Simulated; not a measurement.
# Sr2, revPBE: a self-consistent calculation at fixed positions

Program: an electronic-structure code (development build), plane waves with its own PAW datasets. The cell is a known structure type with other elements put in, then strained and with its atoms displaced. It was generated, and needn't be a real material.

## Input

Lengths are in Å, energies in eV and positions fractional. Keys for the starting density, mixing and convergence are left out.

```yaml
crystal:
  lattice:
    - [3.61354, -0.105563, -0.017544]
    - [-1.89819, 3.190791, -0.045721]
    - [-0.027515, -0.098687, 5.764291]
  atoms:
    - { symbol: Sr, position: [0.359518, 0.698755, 0.250792] }
    - { symbol: Sr, position: [0.63764, 0.333223, 0.746146] }
kpoints:
  mp_grid: { grid: [6, 6, 3], shift: [0.0, 0.5, 0.0] }
magnetization:
  spin_polarized: false
scf:
  occupations: { method: fermi_dirac, width: 0.1444 }
  lower_state_search: "off"
hamiltonian:
  pseudopotentials: { kind: paw }
  xc: revpbe
basis:
  ecutwfc: 420
```

## Result

- Free energy: -7096.6744 eV per cell, -3548.3372 eV per atom (its zero depends on the PAW datasets)
- Energy extrapolated to zero smearing: -7096.6071 eV per cell
- Valence electrons: 20
- k-points at the start of the run: 54
- Spin: not polarised

Electrons near each atom are the smooth valence density's integral over a sphere (radii in Å: Sr 1.40). The spheres may overlap, only waves up to 11 Å⁻¹ are summed, and the values aren't ionic charges.

| Atom | Electrons |
|---|---|
| Sr 1 | 8.19 |
| Sr 2 | 8.19 |

Long-wave Fourier components of the smooth valence density, as its integral over the cell times exp(-iG·r), in electrons:

| h k l | d, Å | Re | Im |
|---|---|---|---|
| 0 0 1 | 5.761 | -0.23 | 0.00 |
| 1 -1 0 | 3.209 | -4.18 | -0.46 |
| 0 1 0 | 3.133 | -3.83 | 0.39 |
| 1 0 0 | 3.051 | -5.90 | -0.05 |
| 0 0 2 | 2.881 | -8.66 | -0.17 |
| 1 -1 1 | 2.813 | 7.64 | 0.91 |
| 1 -1 -1 | 2.794 | -7.49 | -0.75 |
| 0 1 -1 | 2.793 | -7.58 | 0.84 |
| 1 0 -1 | 2.726 | 6.35 | 0.00 |
| 0 1 1 | 2.713 | 7.43 | -0.68 |
| 1 0 1 | 2.667 | -6.04 | -0.11 |
| 0 1 -2 | 2.158 | 2.44 | -0.29 |
| 1 -1 2 | 2.152 | 2.28 | 0.29 |
| 1 -1 -2 | 2.135 | 2.53 | 0.23 |

This state isn't known to be the ground state.
